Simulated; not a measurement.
# H2Br2, r2SCAN: a self-consistent calculation at fixed positions

Program: an electronic-structure code (development build), plane waves with its own PAW datasets. The cell is strained, with displaced atoms. It was generated, and needn't be a real material.

## Input

Lengths are in Å, energies in eV and positions fractional. Keys for the starting density, mixing and convergence are left out.

```yaml
crystal:
  lattice:
    - [-2.799612, 0.017009, 2.819662]
    - [2.791429, 0.022239, 2.811479]
    - [0.005229, 5.5973, 0.039248]
  atoms:
    - { symbol: H, position: [0.980061, 0.022977, 0.008135] }
    - { symbol: H, position: [0.488448, 0.515586, 0.506209] }
    - { symbol: Br, position: [0.014727, 0.970541, 0.479444] }
    - { symbol: Br, position: [0.507526, 0.486344, 0.991515] }
kpoints:
  mp_grid: { grid: [5, 5, 3], shift: [0.5, 0.5, 0.0] }
magnetization:
  spin_polarized: false
scf:
  occupations: { method: fermi_dirac }
  lower_state_search: "off"
hamiltonian:
  pseudopotentials: { kind: paw }
  xc: r2scan
basis:
  ecutwfc: 500
```

## Result

- Free energy: -5613.0038 eV per cell, -1403.2510 eV per atom (its zero depends on the PAW datasets)
- Energy extrapolated to zero smearing: -5612.9902 eV per cell
- Valence electrons: 16
- k-points at the start of the run: 38
- Spin: not polarised

Electrons near each atom are the smooth valence density's integral over a sphere (radii in Å: H 0.66, Br 1.40). The spheres may overlap, only waves up to 11 Å⁻¹ are summed, and the values aren't ionic charges.

| Atom | Electrons |
|---|---|
| H 1 | 0.32 |
| H 2 | 0.32 |
| Br 3 | 5.81 |
| Br 4 | 5.82 |

Long-wave Fourier components of the smooth valence density, as its integral over the cell times exp(-iG·r), in electrons:

| h k l | d, Å | Re | Im |
|---|---|---|---|
| 0 0 1 | 5.597 | 0.04 | -0.42 |
| 1 0 0 | 3.973 | -0.02 | -0.15 |
| 0 1 0 | 3.962 | -0.07 | 0.38 |
| 1 0 1 | 3.253 | -5.46 | -0.08 |
| 0 1 1 | 3.251 | -5.26 | -1.68 |
| 1 0 -1 | 3.227 | -5.29 | 1.22 |
| 0 1 -1 | 3.217 | -5.35 | -0.38 |
| 1 1 0 | 2.815 | 5.67 | 0.29 |
| 0 0 2 | 2.798 | 5.53 | 0.77 |
| 1 -1 0 | 2.796 | 5.51 | -0.76 |
| 1 1 1 | 2.529 | 0.04 | -0.25 |
| 1 -1 -1 | 2.503 | 0.11 | 0.43 |
| 1 1 -1 | 2.501 | 0.00 | 0.06 |
| 1 -1 1 | 2.499 | 0.00 | 0.14 |

This state isn't known to be the ground state.
